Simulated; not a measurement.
# Ga3Cd9As3, r2SCAN: a self-consistent calculation at fixed positions

Program: an electronic-structure code (development build), plane waves with its own PAW datasets. The cell is a slab in vacuum. It was generated, and needn't be a real material.

## Input

Lengths are in Å, energies in eV and positions fractional. Keys for the starting density, mixing and convergence are left out.

```yaml
crystal:
  lattice:
    - [4.958141, 0.0, 0.0]
    - [0.021752, 4.664711, 0.0]
    - [0.0, 0.0, 27.16316]
  atoms:
    - { symbol: Ga, position: [0.016125, 0.987466, 0.127989] }
    - { symbol: Ga, position: [0.05679, 0.938026, 0.308855] }
    - { symbol: Ga, position: [0.081008, 0.913906, 0.484637] }
    - { symbol: Cd, position: [0.536308, 0.463616, 0.131528] }
    - { symbol: Cd, position: [0.566488, 0.461957, 0.311423] }
    - { symbol: Cd, position: [0.57553, 0.395964, 0.486384] }
    - { symbol: Cd, position: [0.021514, 0.490911, 0.04723] }
    - { symbol: Cd, position: [0.040802, 0.48264, 0.223899] }
    - { symbol: Cd, position: [0.099549, 0.440939, 0.394105] }
    - { symbol: Cd, position: [0.49968, 0.995149, 0.044185] }
    - { symbol: Cd, position: [0.558998, 0.956931, 0.222298] }
    - { symbol: Cd, position: [0.583018, 0.903902, 0.395547] }
    - { symbol: As, position: [0.526537, 0.491831, 0.043651] }
    - { symbol: As, position: [0.548523, 0.463606, 0.220215] }
    - { symbol: As, position: [0.579118, 0.442368, 0.393356] }
kpoints:
  mp_grid: { grid: [4, 4, 1], shift: [0.0, 0.0, 0.0] }
magnetization:
  spin_polarized: false
scf:
  occupations: { method: fermi_dirac, width: 0.051 }
  lower_state_search: "off"
hamiltonian:
  pseudopotentials: { kind: paw }
  xc: r2scan
basis:
  ecutwfc: 500
```

## Result

- Free energy: -100366.4339 eV per cell, -6691.0956 eV per atom (its zero depends on the PAW datasets)
- Energy extrapolated to zero smearing: -100366.4081 eV per cell
- Valence electrons: 264
- k-points at the start of the run: 10
- Spin: not polarised

Electrons near each atom are the smooth valence density's integral over a sphere (radii in Å: Ga 1.40, Cd 1.40, As 1.40). The spheres may overlap, only waves up to 11 Å⁻¹ are summed, and the values aren't ionic charges.

| Atom | Electrons |
|---|---|
| Ga 1 | 11.68 |
| Ga 2 | 11.69 |
| Ga 3 | 11.55 |
| Cd 4 | 18.88 |
| Cd 5 | 19.00 |
| Cd 6 | 18.67 |
| Cd 7 | 18.83 |
| Cd 8 | 18.83 |
| Cd 9 | 18.85 |
| Cd 10 | 18.98 |
| Cd 11 | 18.98 |
| Cd 12 | 19.07 |
| As 13 | 14.68 |
| As 14 | 14.84 |
| As 15 | 15.06 |

Long-wave Fourier components of the smooth valence density, as its integral over the cell times exp(-iG·r), in electrons:

| h k l | d, Å | Re | Im |
|---|---|---|---|
| 0 0 1 | 27.163 | -3.54 | -160 |
| 0 0 2 | 13.582 | 14.0 | 0.68 |
| 0 0 3 | 9.054 | 3.65 | -56.8 |
| 0 0 4 | 6.791 | 15.3 | -5.47 |
| 0 0 5 | 5.433 | 20.8 | -49.7 |
| 1 0 0 | 4.958 | -52.4 | 18.1 |
| 1 0 1 | 4.878 | 12.0 | 26.4 |
| 1 0 -1 | 4.878 | -14.1 | -35.3 |
| 0 1 0 | 4.665 | -53.9 | -9.54 |
| 1 0 2 | 4.657 | -6.90 | -4.27 |
| 1 0 -2 | 4.657 | -2.46 | -3.86 |
| 0 1 1 | 4.597 | -4.08 | 36.5 |
| 0 1 -1 | 4.597 | 2.79 | -32.0 |
| 0 0 6 | 4.527 | -12.6 | -56.1 |

This state isn't known to be the ground state.
